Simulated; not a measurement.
# Dy2Ge6, r2SCAN: a self-consistent calculation at fixed positions

Program: an electronic-structure code (development build), plane waves with its own PAW datasets. The cell is a slab in vacuum. It was generated, and needn't be a real material.

## Input

Lengths are in Å, energies in eV and positions fractional. Keys for the starting density, mixing and convergence are left out.

```yaml
crystal:
  lattice:
    - [11.814049, 0.0, 0.0]
    - [0.120304, 3.977735, 0.0]
    - [0.0, 0.0, 19.98305914]
  atoms:
    - { symbol: Dy, position: [0.265473, 0.761503, 0.51535828] }
    - { symbol: Dy, position: [0.843213, 0.273474, 0.4253603] }
    - { symbol: Ge, position: [0.00485, 0.75423, 0.4934126] }
    - { symbol: Ge, position: [0.126926, 0.245866, 0.45254969] }
    - { symbol: Ge, position: [0.523505, 0.763214, 0.54484254] }
    - { symbol: Ge, position: [0.772359, 0.270638, 0.5746397] }
    - { symbol: Ge, position: [0.675366, 0.742144, 0.49258329] }
    - { symbol: Ge, position: [0.442169, 0.209355, 0.46149672] }
kpoints:
  mp_grid: { grid: [2, 5, 1], shift: [0.5, 0.5, 0.0] }
magnetization:
  spin_polarized: false
scf:
  occupations: { method: fermi_dirac }
  lower_state_search: standard
hamiltonian:
  pseudopotentials: { kind: paw }
  xc: r2scan
efield:
  axis: 3
  dipole_correction: true
  amplitude: -0.112
basis:
  ecutwfc: 500
```

## Result

- Free energy: -47040.1308 eV per cell, -5880.0164 eV per atom (its zero depends on the PAW datasets)
- Energy extrapolated to zero smearing: -47039.7462 eV per cell
- Valence electrons: 124
- k-points at the start of the run: 5
- Spin: not polarised

Electrons near each atom are the smooth valence density's integral over a sphere (radii in Å: Dy 1.40, Ge 1.40). The spheres may overlap, only waves up to 11 Å⁻¹ are summed, and the values aren't ionic charges.

| Atom | Electrons |
|---|---|
| Dy 1 | 17.83 |
| Dy 2 | 17.79 |
| Ge 3 | 12.85 |
| Ge 4 | 12.91 |
| Ge 5 | 13.13 |
| Ge 6 | 12.50 |
| Ge 7 | 13.17 |
| Ge 8 | 12.67 |

Long-wave Fourier components of the smooth valence density, as its integral over the cell times exp(-iG·r), in electrons:

| h k l | d, Å | Re | Im |
|---|---|---|---|
| 0 0 1 | 19.983 | -117 | -5.42 |
| 1 0 0 | 11.809 | 1.33 | 9.50 |
| 1 0 1 | 10.166 | -1.84 | -14.6 |
| 1 0 -1 | 10.166 | 0.82 | 0.85 |
| 0 0 2 | 9.992 | 99.0 | 9.79 |
| 1 0 2 | 7.628 | 0.75 | 13.7 |
| 1 0 -2 | 7.628 | -3.98 | -13.9 |
| 0 0 3 | 6.661 | -73.7 | -12.3 |
| 2 0 0 | 5.904 | -9.18 | 3.84 |
| 1 0 3 | 5.802 | 1.27 | -8.19 |
| 1 0 -3 | 5.802 | 7.13 | 26.2 |
| 2 0 1 | 5.662 | 11.7 | -5.16 |
| 2 0 -1 | 5.662 | 3.91 | 0.73 |
| 2 0 2 | 5.083 | -10.7 | 3.22 |

This state isn't known to be the ground state.
